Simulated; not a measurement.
# Ti2S4Br4, r2SCAN +U: a self-consistent calculation at fixed positions

Program: an electronic-structure code (development build), plane waves with its own PAW datasets. The cell is a known structure type with other elements put in, at an estimated volume. It was generated, and needn't be a real material.

## Input

Lengths are in Å, energies in eV and positions fractional. Keys for the starting density, mixing and convergence are left out.

```yaml
crystal:
  lattice:
    - [8.84781988, 0.0, 0.0]
    - [0.0, 8.84781988, 0.0]
    - [0.0, 0.0, -4.27385898]
  atoms:
    - { symbol: Ti, position: [0.0, 0.0, 0.0] }
    - { symbol: Ti, position: [0.5, 0.5, 0.0] }
    - { symbol: S, position: [0.0, 0.25, 0.0] }
    - { symbol: S, position: [0.5, 0.75, 0.0] }
    - { symbol: S, position: [0.0, 0.75, 0.0] }
    - { symbol: S, position: [0.5, 0.25, 0.0] }
    - { symbol: Br, position: [0.233, 0.0, 0.5] }
    - { symbol: Br, position: [0.733, 0.5, 0.5] }
    - { symbol: Br, position: [0.267, 0.5, 0.5] }
    - { symbol: Br, position: [0.767, 0.0, 0.5] }
kpoints:
  mp_grid: { grid: [2, 2, 4], shift: [0.5, 0.5, 0.0] }
magnetization:
  spin_polarized: true
scf:
  occupations: { method: fermi_dirac }
hamiltonian:
  pseudopotentials: { kind: paw }
  xc: r2scan
  hubbard:
    projectors: all-electron-ortho-atomic
    sites: [{ species: Ti, l: d, u: 5.68, j: 0.99 }]
total_charge: -2
basis:
  ecutwfc: 500
```

## Result

- Free energy: -19795.9272 eV per cell, -1979.5927 eV per atom (its zero depends on the PAW datasets)
- Energy extrapolated to zero smearing: -19795.8011 eV per cell
- Valence electrons: 78
- k-points at the start of the run: 8 (the crystal's symmetry wasn't imposed)
- Spin: collinear
- Total spin moment of the cell: about -2.0 μB

Electrons near each atom are the smooth valence density's integral over a sphere (radii in Å: Ti 1.40, S 1.32, Br 1.40). The spheres may overlap, only waves up to 11 Å⁻¹ are summed, and the values aren't ionic charges. The spin moments are the program's own, from other spheres that don't overlap.

| Atom | Electrons | Spin moment, μB |
|---|---|---|
| Ti 1 | 10.88 | 0.95 |
| Ti 2 | 10.88 | 0.95 |
| S 3 | 5.22 | -0.53 |
| S 4 | 5.22 | -0.53 |
| S 5 | 5.22 | -0.53 |
| S 6 | 5.22 | -0.53 |
| Br 7 | 6.05 | -0.20 |
| Br 8 | 6.05 | -0.20 |
| Br 9 | 6.05 | -0.20 |
| Br 10 | 6.05 | -0.20 |

Long-wave Fourier components of the smooth valence density, as its integral over the cell times exp(-iG·r), in electrons:

| h k l | d, Å | Re | Im |
|---|---|---|---|
| 1 1 0 | 6.256 | 22.9 | 0.00 |
| 1 -1 0 | 6.256 | 22.9 | 0.00 |
| 0 2 0 | 4.424 | 20.2 | 0.00 |
| 2 0 0 | 4.424 | 16.3 | 0.00 |
| 0 0 1 | 4.274 | 15.6 | 0.00 |
| 1 1 1 | 3.529 | 14.5 | 0.00 |
| 1 1 -1 | 3.529 | 14.5 | 0.00 |
| 1 -1 1 | 3.529 | 14.5 | 0.00 |
| 1 -1 -1 | 3.529 | 14.5 | 0.00 |
| 2 2 0 | 3.128 | -8.27 | 0.00 |
| 2 -2 0 | 3.128 | -8.27 | 0.00 |
| 0 2 1 | 3.074 | -8.08 | 0.00 |
| 0 2 -1 | 3.074 | -8.08 | 0.00 |
| 2 0 1 | 3.074 | 37.5 | 0.00 |

This state isn't known to be the ground state.
